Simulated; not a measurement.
# CoI2, a composed functional: a self-consistent calculation at fixed positions

Program: an electronic-structure code (development build), plane waves with its own PAW datasets. The cell matches entry 9009100 of the Crystallography Open Database, at 1.008 times its volume per atom.

## Input

Lengths are in Å, energies in eV and positions fractional. Keys for the starting density, mixing and convergence are left out.

```yaml
crystal:
  lattice:
    - [1.984961, 3.438052, 0.0]
    - [-1.984961, 3.438052, 0.0]
    - [0.0, 0.0, 6.666661]
  atoms:
    - { symbol: Co, position: [0.0, 0.0, 0.0], spin: 3.0 }
    - { symbol: I, position: [0.33333, 0.33334, 0.25] }
    - { symbol: I, position: [0.66667, 0.66666, 0.75] }
kpoints:
  mp_grid: { grid: [5, 5, 3], shift: [0, 0, 0] }
magnetization:
  spin_polarized: true
scf:
  occupations: { method: fermi_dirac }
hamiltonian:
  pseudopotentials: { kind: paw }
  xc:
    exchange: pbe
    correlation: pbe
    exx: { coeff: 0.423, omega: 0.331 }
basis:
  ecutwfc: 420
```

## Result

- Free energy: -20167.3816 eV per cell, -6722.4605 eV per atom (its zero depends on the PAW datasets)
- Energy extrapolated to zero smearing: -20167.3816 eV per cell
- Valence electrons: 51
- k-points at the start of the run: 12
- Spin: collinear
- Total spin moment of the cell: about 3.0 μB

Electrons near each atom are the smooth valence density's integral over a sphere (radii in Å: Co 1.39, I 1.40). The spheres may overlap, only waves up to 11 Å⁻¹ are summed, and the values aren't ionic charges. The spin moments are the program's own, from other spheres that don't overlap.

| Atom | Electrons | Spin moment, μB |
|---|---|---|
| Co 1 | 15.82 | 2.76 |
| I 2 | 15.15 | 0.08 |
| I 3 | 15.15 | 0.08 |

Long-wave Fourier components of the smooth valence density, as its integral over the cell times exp(-iG·r), in electrons:

| h k l | d, Å | Re | Im |
|---|---|---|---|
| 0 0 1 | 6.667 | 15.7 | 0.00 |
| 0 1 0 | 3.438 | 1.91 | 0.00 |
| 1 0 0 | 3.438 | 1.89 | 0.00 |
| 1 1 0 | 3.438 | 1.89 | 0.00 |
| 0 0 2 | 3.333 | -9.04 | 0.00 |
| 0 1 1 | 3.056 | -5.31 | 0.00 |
| 0 1 -1 | 3.056 | 30.3 | 0.00 |
| 1 0 1 | 3.056 | -5.35 | 0.00 |
| 1 0 -1 | 3.056 | 30.3 | 0.00 |
| 1 1 1 | 3.056 | 30.3 | 0.00 |
| 1 1 -1 | 3.056 | -5.35 | 0.00 |
| 0 1 2 | 2.393 | 19.0 | 0.00 |
| 0 1 -2 | 2.393 | 19.0 | 0.00 |
| 1 0 2 | 2.393 | 18.9 | 0.00 |

This state isn't known to be the ground state.
